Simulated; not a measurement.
# DyS2Rb, PBE +U: a self-consistent calculation at fixed positions

Program: an electronic-structure code (development build), plane waves with its own PAW datasets. The cell is strained, with displaced atoms. It was generated, and needn't be a real material.

## Input

Lengths are in Å, energies in eV and positions fractional. Keys for the starting density, mixing and convergence are left out.

```yaml
crystal:
  lattice:
    - [2.115269, 3.588549, -0.023983]
    - [-2.095887, 3.577359, -0.026964]
    - [-0.000861, -2.443902, 7.721558]
  atoms:
    - { symbol: Dy, position: [0.496989, 0.490365, 0.499203] }
    - { symbol: S, position: [0.216234, 0.235129, 0.689717] }
    - { symbol: S, position: [0.773863, 0.760009, 0.313349] }
    - { symbol: Rb, position: [0.992013, 0.001687, 0.006404] }
kpoints:
  mp_grid: { grid: [5, 5, 3], shift: [0.5, 0.5, 0.5] }
magnetization:
  spin_polarized: true
scf:
  occupations: { method: fermi_dirac }
hamiltonian:
  pseudopotentials: { kind: paw }
  xc: pbe
  hubbard:
    projectors: all-electron-ortho-atomic
    sites: [{ species: Dy, l: f, u_eff: 2.37 }]
basis:
  ecutwfc: 420
```

## Result

- Free energy: -15683.7282 eV per cell, -3920.9320 eV per atom (its zero depends on the PAW datasets)
- Energy extrapolated to zero smearing: -15683.7272 eV per cell
- Valence electrons: 41
- k-points at the start of the run: 38
- Spin: collinear
- Total spin moment of the cell: about 5.0 μB

Electrons near each atom are the smooth valence density's integral over a sphere (radii in Å: Dy 1.40, S 1.32, Rb 1.40). The spheres may overlap, only waves up to 11 Å⁻¹ are summed, and the values aren't ionic charges. The spin moments are the program's own, from other spheres that don't overlap.

| Atom | Electrons | Spin moment, μB |
|---|---|---|
| Dy 1 | 17.63 | 4.91 |
| S 2 | 5.34 | 0.01 |
| S 3 | 5.36 | 0.01 |
| Rb 4 | 7.46 | 0.00 |

Eigenvalues of the Hubbard occupation matrices (spin up; spin down):

- Dy 1 4f: 1.00 1.00 1.00 1.00 1.00 1.00 1.00; 0.01 0.01 0.01 0.04 0.07 1.00 1.00

Long-wave Fourier components of the smooth valence density, as the integral over the cell of the density times exp(-iG·r), in electrons:

| h k l | d, Å | Re | Im |
|---|---|---|---|
| 0 0 1 | 7.704 | -14.6 | -0.35 |
| 0 0 2 | 3.852 | 14.4 | -0.18 |
| 1 0 0 | 3.591 | -7.56 | 0.04 |
| 0 1 0 | 3.574 | -8.25 | -0.88 |
| 1 1 -1 | 3.548 | -7.87 | -0.58 |
| 1 0 -1 | 3.477 | 12.0 | 0.37 |
| 0 1 -1 | 3.465 | 12.2 | 0.75 |
| 1 1 0 | 3.408 | 12.0 | 0.97 |
| 1 0 1 | 3.071 | 21.7 | 0.45 |
| 1 1 -2 | 3.064 | 21.8 | 1.71 |
| 0 1 1 | 3.057 | 21.9 | 0.64 |
| 1 0 -2 | 2.868 | -5.45 | 0.54 |
| 0 1 -2 | 2.863 | -5.00 | -0.24 |
| 1 1 1 | 2.812 | -5.21 | -0.90 |

This state isn't known to be the ground state. An open f shell has many self-consistent states, and a run often ends in a higher one.
